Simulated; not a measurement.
# Cu2Ga2S4, PBE with spin-orbit coupling: a self-consistent calculation at fixed positions

Program: an electronic-structure code (development build), plane waves with its own PAW datasets. The cell is a known structure type with other elements put in, at an estimated volume. It was generated, and needn't be a real material.

## Input

Lengths are in Å, energies in eV and positions fractional. Keys for the starting density, mixing and convergence are left out.

```yaml
crystal:
  lattice:
    - [0.0, 5.434285, 0.0]
    - [5.434285, 0.0, 0.0]
    - [2.717142, 2.717142, -5.331674]
  atoms:
    - { symbol: Cu, position: [0.0, 0.0, 0.0] }
    - { symbol: Cu, position: [0.75, 0.25, 0.5] }
    - { symbol: Ga, position: [0.5, 0.5, 0.0] }
    - { symbol: Ga, position: [0.25, 0.75, 0.5] }
    - { symbol: S, position: [0.375, 0.37562, 0.75] }
    - { symbol: S, position: [0.62438, 0.125, 0.25] }
    - { symbol: S, position: [0.875, 0.87438, 0.75] }
    - { symbol: S, position: [0.12562, 0.625, 0.25] }
kpoints:
  mp_grid: { grid: [4, 4, 4], shift: [0.0, 0.0, 0.5] }
magnetization:
  noncollinear: true
  spin_orbit: true
scf:
  occupations: { method: fermi_dirac }
hamiltonian:
  pseudopotentials: { kind: paw_fr }
  xc: pbe
basis:
  ecutwfc: 420
```

## Result

- Free energy: -24430.2044 eV per cell, -3053.7756 eV per atom (its zero depends on the PAW datasets)
- Energy extrapolated to zero smearing: -24430.2041 eV per cell
- Valence electrons: 88
- k-points at the start of the run: 11
- Spin: spinor wavefunctions, with every site's spin moment under 0.01 μB

Electrons near each atom are the smooth valence density's integral over a sphere (radii in Å: Cu 1.40, Ga 1.40, S 1.32). The spheres may overlap, only waves up to 11 Å⁻¹ are summed, and the values aren't ionic charges.

| Atom | Electrons |
|---|---|
| Cu 1 | 18.67 |
| Cu 2 | 18.67 |
| Ga 3 | 12.20 |
| Ga 4 | 12.20 |
| S 5 | 5.43 |
| S 6 | 5.43 |
| S 7 | 5.43 |
| S 8 | 5.43 |

Long-wave Fourier components of the smooth valence density, as its integral over the cell times exp(-iG·r), in electrons:

| h k l | d, Å | Re | Im |
|---|---|---|---|
| 0 1 0 | 4.842 | 6.01 | -6.01 |
| 0 1 1 | 4.842 | 6.01 | 6.01 |
| 1 0 0 | 4.842 | 6.01 | 6.01 |
| 1 0 1 | 4.842 | 6.01 | -6.01 |
| 1 1 0 | 3.117 | 48.0 | 11.2 |
| 1 1 2 | 3.117 | 48.0 | -11.2 |
| 1 -1 1 | 3.117 | 48.0 | 11.2 |
| 1 -1 -1 | 3.117 | 48.0 | -11.2 |
| 0 1 2 | 2.975 | 5.62 | -5.62 |
| 1 0 2 | 2.975 | 5.62 | 5.62 |
| 0 1 -1 | 2.975 | 5.62 | 5.62 |
| 1 0 -1 | 2.975 | 5.62 | -5.62 |
| 0 2 1 | 2.717 | 36.2 | 0.00 |
| 2 0 1 | 2.717 | 36.2 | 0.00 |

This state isn't known to be the ground state.
